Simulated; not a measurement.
# OsScSr2O6, r2SCAN: a self-consistent calculation at fixed positions

Program: an electronic-structure code (development build), plane waves with its own PAW datasets. The cell is a known structure type with other elements put in, at an estimated volume. It was generated, and needn't be a real material.

## Input

Lengths are in Å, energies in eV and positions fractional. Keys for the starting density, mixing and convergence are left out.

```yaml
crystal:
  lattice:
    - [0.0, 4.11168881, 4.11168881]
    - [4.11168881, 0.0, 4.11168881]
    - [4.11168881, 4.11168881, 0.0]
  atoms:
    - { symbol: Os, position: [0.0, 0.0, 0.0], spin: 3.0 }
    - { symbol: Sc, position: [0.5, 0.5, 0.5] }
    - { symbol: Sr, position: [0.25, 0.25, 0.25] }
    - { symbol: Sr, position: [0.75, 0.75, 0.75] }
    - { symbol: O, position: [0.757801611, 0.242198389, 0.242198389] }
    - { symbol: O, position: [0.242198389, 0.757801611, 0.757801611] }
    - { symbol: O, position: [0.242198389, 0.757801611, 0.242198389] }
    - { symbol: O, position: [0.757801611, 0.242198389, 0.757801611] }
    - { symbol: O, position: [0.242198389, 0.242198389, 0.757801611] }
    - { symbol: O, position: [0.757801611, 0.757801611, 0.242198389] }
kpoints:
  mp_grid: { grid: [4, 4, 4], shift: [0.0, 0.0, 0.0] }
magnetization:
  spin_polarized: true
scf:
  occupations: { method: gaussian, width: 0.0223 }
hamiltonian:
  pseudopotentials: { kind: paw }
  xc: r2scan
basis:
  ecutwfc: 500
```

## Result

- Free energy: -24071.7095 eV per cell, -2407.1709 eV per atom (its zero depends on the PAW datasets)
- Energy extrapolated to zero smearing: -24071.7095 eV per cell
- Valence electrons: 83
- k-points at the start of the run: 8
- Spin: collinear
- Total spin moment of the cell: about 3.0 μB

Electrons near each atom are the smooth valence density's integral over a sphere (radii in Å: Os 1.40, Sc 1.40, Sr 1.40, O 0.95). The spheres may overlap, only waves up to 11 Å⁻¹ are summed, and the values aren't ionic charges. The spin moments are the program's own, from other spheres that don't overlap.

| Atom | Electrons | Spin moment, μB |
|---|---|---|
| Os 1 | 15.24 | 1.42 |
| Sc 2 | 9.92 | 0.01 |
| Sr 3 | 7.94 | 0.01 |
| Sr 4 | 7.94 | 0.01 |
| O 5 | 5.72 | 0.12 |
| O 6 | 5.72 | 0.12 |
| O 7 | 5.72 | 0.12 |
| O 8 | 5.72 | 0.12 |
| O 9 | 5.72 | 0.12 |
| O 10 | 5.72 | 0.12 |

Long-wave Fourier components of the smooth valence density, as the integral over the cell of the density times exp(-iG·r), in electrons:

| h k l | d, Å | Re | Im |
|---|---|---|---|
| 0 0 1 | 4.748 | 5.44 | 0.00 |
| 0 1 0 | 4.748 | 5.44 | 0.00 |
| 1 0 0 | 4.748 | 5.44 | 0.00 |
| 1 1 1 | 4.748 | 5.44 | 0.00 |
| 0 1 1 | 4.112 | 17.1 | 0.00 |
| 1 0 1 | 4.112 | 17.1 | 0.00 |
| 1 1 0 | 4.112 | 17.1 | 0.00 |
| 0 1 -1 | 2.907 | 14.7 | 0.00 |
| 1 0 -1 | 2.907 | 14.7 | 0.00 |
| 1 1 2 | 2.907 | 14.7 | 0.00 |
| 1 2 1 | 2.907 | 14.7 | 0.00 |
| 1 -1 0 | 2.907 | 14.7 | 0.00 |
| 2 1 1 | 2.907 | 14.7 | 0.00 |
| 0 1 2 | 2.479 | 1.51 | 0.00 |

This state isn't known to be the ground state.
